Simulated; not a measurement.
# PtRuF6, r2SCAN: a self-consistent calculation at fixed positions

Program: an electronic-structure code (development build), plane waves with its own PAW datasets. The cell is a known structure type with other elements put in, then strained and with its atoms displaced. It was generated, and needn't be a real material.

## Input

Lengths are in Å, energies in eV and positions fractional. Keys for the starting density, mixing and convergence are left out.

```yaml
crystal:
  lattice:
    - [5.133155, -0.041309, -0.149182]
    - [-2.602352, 4.36478, 0.252196]
    - [-0.113497, -2.707269, 4.341043]
  atoms:
    - { symbol: Pt, position: [0.996592, 0.998078, 0.000535] }
    - { symbol: Ru, position: [0.492989, 0.996558, 0.510028] }
    - { symbol: F, position: [0.238948, 0.872804, 0.751974] }
    - { symbol: F, position: [0.875499, 0.108942, 0.750504] }
    - { symbol: F, position: [0.639229, 0.527096, 0.752617] }
    - { symbol: F, position: [0.770716, 0.134532, 0.248738] }
    - { symbol: F, position: [0.128828, 0.893025, 0.250536] }
    - { symbol: F, position: [0.359472, 0.485638, 0.247024] }
kpoints:
  mp_grid: { grid: [4, 5, 4], shift: [0.5, 0.0, 0.0] }
magnetization:
  spin_polarized: false
scf:
  occupations: { method: methfessel_paxton, width: 0.0427 }
  lower_state_search: "off"
hamiltonian:
  pseudopotentials: { kind: paw }
  xc: r2scan
basis:
  ecutwfc: 500
```

## Result

- Free energy: -23279.1929 eV per cell, -2909.8991 eV per atom (its zero depends on the PAW datasets)
- Energy extrapolated to zero smearing: -23279.1929 eV per cell
- Valence electrons: 76
- k-points at the start of the run: 40
- Spin: not polarised

Electrons near each atom are the smooth valence density's integral over a sphere (radii in Å: Pt 1.40, Ru 1.40, F 0.96). The spheres may overlap, only waves up to 11 Å⁻¹ are summed, and the values aren't ionic charges.

| Atom | Electrons |
|---|---|
| Pt 1 | 18.28 |
| Ru 2 | 15.54 |
| F 3 | 6.83 |
| F 4 | 6.92 |
| F 5 | 6.80 |
| F 6 | 6.79 |
| F 7 | 6.93 |
| F 8 | 6.78 |

Long-wave Fourier components of the smooth valence density, as its integral over the cell times exp(-iG·r), in electrons:

| h k l | d, Å | Re | Im |
|---|---|---|---|
| 0 0 1 | 4.442 | 1.79 | 0.70 |
| 1 -1 0 | 4.332 | 3.48 | 0.32 |
| 1 0 0 | 4.157 | 3.33 | -0.42 |
| 0 1 -1 | 4.024 | 4.13 | -1.00 |
| 0 1 0 | 3.777 | 29.4 | 0.63 |
| 1 0 -1 | 3.679 | 29.0 | 1.76 |
| 1 -1 1 | 3.544 | 28.0 | 0.04 |
| 1 -1 -1 | 2.792 | 14.4 | 0.60 |
| 1 0 1 | 2.643 | 12.8 | -0.25 |
| 2 -1 0 | 2.563 | 3.48 | 1.29 |
| 0 1 -2 | 2.542 | 12.6 | 1.07 |
| 1 -2 1 | 2.530 | 3.26 | -1.02 |
| 1 1 -1 | 2.503 | 4.03 | 1.95 |
| 0 1 1 | 2.359 | -1.46 | 0.55 |

This state isn't known to be the ground state.
